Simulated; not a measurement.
# Be2K2F8Sn, PBE: a self-consistent calculation at fixed positions

Program: an electronic-structure code (development build), plane waves with its own PAW datasets. The cell is a known structure type with other elements put in, then strained and with its atoms displaced. It was generated, and needn't be a real material.

## Input

Lengths are in Å, energies in eV and positions fractional. Keys for the starting density, mixing and convergence are left out.

```yaml
crystal:
  lattice:
    - [5.200292, -0.006423, -0.006832]
    - [-2.605708, 4.49943, 0.004499]
    - [-2.610559, 1.503514, 6.518828]
  atoms:
    - { symbol: Be, position: [0.416435, 0.600747, 0.206022] }
    - { symbol: Be, position: [0.631972, 0.415718, 0.790926] }
    - { symbol: K, position: [0.190479, 0.807849, 0.594697] }
    - { symbol: K, position: [0.777091, 0.206156, 0.391795] }
    - { symbol: F, position: [0.335479, 0.701595, 0.973036] }
    - { symbol: F, position: [0.63845, 0.323345, 0.993819] }
    - { symbol: Sn, position: [0.004282, 0.022868, 0.980291] }
    - { symbol: F, position: [0.29233, 0.731404, 0.311375] }
    - { symbol: F, position: [0.271068, 0.256023, 0.298397] }
    - { symbol: F, position: [0.71717, 0.708561, 0.303065] }
    - { symbol: F, position: [0.714276, 0.288052, 0.707536] }
    - { symbol: F, position: [0.256356, 0.248177, 0.718459] }
    - { symbol: F, position: [0.714263, 0.704852, 0.723534] }
kpoints:
  mp_grid: { grid: [4, 4, 3], shift: [0.0, 0.0, 0.0] }
magnetization:
  spin_polarized: false
scf:
  occupations: { method: tetrahedron }
  lower_state_search: "off"
hamiltonian:
  pseudopotentials: { kind: paw }
  xc: pbe
basis:
  ecutwfc: 420
```

## Result

- Free energy: -15764.2106 eV per cell, -1212.6316 eV per atom (its zero depends on the PAW datasets)
- Valence electrons: 92
- k-points at the start of the run: 26
- Spin: not polarised

Electrons near each atom are the smooth valence density's integral over a sphere (radii in Å: Be 1.31, K 1.40, F 0.96, Sn 1.40). The spheres may overlap, only waves up to 11 Å⁻¹ are summed, and the values aren't ionic charges.

| Atom | Electrons |
|---|---|
| Be 1 | 7.05 |
| Be 2 | 10.24 |
| K 3 | 7.95 |
| K 4 | 7.92 |
| F 5 | 6.76 |
| F 6 | 6.85 |
| Sn 7 | 11.85 |
| F 8 | 6.77 |
| F 9 | 6.79 |
| F 10 | 6.86 |
| F 11 | 6.88 |
| F 12 | 6.77 |
| F 13 | 6.89 |

Long-wave Fourier components of the smooth valence density, as its integral over the cell times exp(-iG·r), in electrons:

| h k l | d, Å | Re | Im |
|---|---|---|---|
| 0 0 1 | 6.515 | 2.63 | 3.00 |
| 1 -1 -1 | 4.394 | -0.35 | 0.04 |
| 0 1 0 | 4.381 | 2.14 | -1.49 |
| 1 0 0 | 4.380 | -1.92 | -0.48 |
| 1 -1 0 | 4.088 | 6.84 | -3.61 |
| 1 0 -1 | 4.088 | 5.96 | -1.74 |
| 0 1 1 | 4.085 | 7.79 | -1.66 |
| 1 -1 -2 | 3.317 | -3.24 | -0.19 |
| 0 1 -1 | 3.308 | -1.95 | -1.80 |
| 1 0 1 | 3.305 | -3.29 | 1.67 |
| 0 0 2 | 3.257 | -7.47 | 8.57 |
| 1 0 -2 | 2.953 | 10.3 | -0.66 |
| 0 1 2 | 2.951 | 10.8 | 1.21 |
| 1 -1 1 | 2.949 | 14.2 | 2.54 |

This state isn't known to be the ground state.
